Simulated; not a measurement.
# O3PH3, r2SCAN: a self-consistent calculation at fixed positions

Program: an electronic-structure code (development build), plane waves with its own PAW datasets. The system is an isolated atom, molecule or cluster in a periodic box.

## Input

Lengths are in Å, energies in eV and positions fractional. Keys for the starting density, mixing and convergence are left out.

```yaml
crystal:
  lattice:
    - [12.195498, 0.0, 0.0]
    - [0.0, 14.694307, 0.0]
    - [0.0, 0.0, 12.507167]
  atoms:
    - { symbol: O, position: [0.421179019, 0.613909179, 0.517144132] }
    - { symbol: O, position: [0.4766656, 0.561150124, 0.58931643] }
    - { symbol: O, position: [0.467599346, 0.47793615, 0.565761273] }
    - { symbol: P, position: [0.578820981, 0.443701448, 0.508208258] }
    - { symbol: H, position: [0.465784579, 0.650443678, 0.488485433] }
    - { symbol: H, position: [0.560299438, 0.466318044, 0.41068357] }
    - { symbol: H, position: [0.547542507, 0.349556322, 0.504493139] }
kpoints:
  mp_grid: { grid: [1, 1, 1], shift: [0.0, 0.0, 0.0] }
magnetization:
  spin_polarized: false
scf:
  occupations: { method: fixed }
  lower_state_search: "off"
hamiltonian:
  pseudopotentials: { kind: paw }
  xc: r2scan
basis:
  ecutwfc: 500
```

## Result

- Free energy: -2503.7483 eV per cell, -357.6783 eV per atom (its zero depends on the PAW datasets)
- Valence electrons: 26
- k-points at the start of the run: 1
- Spin: not polarised

Electrons near each atom are the smooth valence density's integral over a sphere (radii in Å: O 0.95, P 1.39, H 0.66). The spheres may overlap, only waves up to 11 Å⁻¹ are summed, and the values aren't ionic charges.

| Atom | Electrons |
|---|---|
| O 1 | 6.11 |
| O 2 | 6.20 |
| O 3 | 6.21 |
| P 4 | 5.89 |
| H 5 | 1.44 |
| H 6 | 0.88 |
| H 7 | 0.74 |

Long-wave Fourier components of the smooth valence density, as its integral over the cell times exp(-iG·r), in electrons:

| h k l | d, Å | Re | Im |
|---|---|---|---|
| 0 1 0 | 14.694 | -22.5 | 3.41 |
| 0 0 1 | 12.507 | -23.6 | 5.96 |
| 1 0 0 | 12.195 | -23.5 | -2.28 |
| 0 1 1 | 9.524 | 19.1 | -8.57 |
| 0 1 -1 | 9.524 | 21.6 | 2.31 |
| 1 1 0 | 9.384 | 23.6 | -1.43 |
| 1 -1 0 | 9.384 | 17.2 | 4.83 |
| 1 0 1 | 8.732 | 22.6 | -3.50 |
| 1 0 -1 | 8.732 | 20.1 | 7.75 |
| 1 1 1 | 7.506 | -21.4 | 6.75 |
| 1 1 -1 | 7.506 | -21.5 | -4.17 |
| 1 -1 1 | 7.506 | -17.6 | 0.43 |
| 1 -1 -1 | 7.506 | -13.1 | -9.27 |
| 0 2 0 | 7.347 | 13.9 | -4.91 |

This state isn't known to be the ground state.
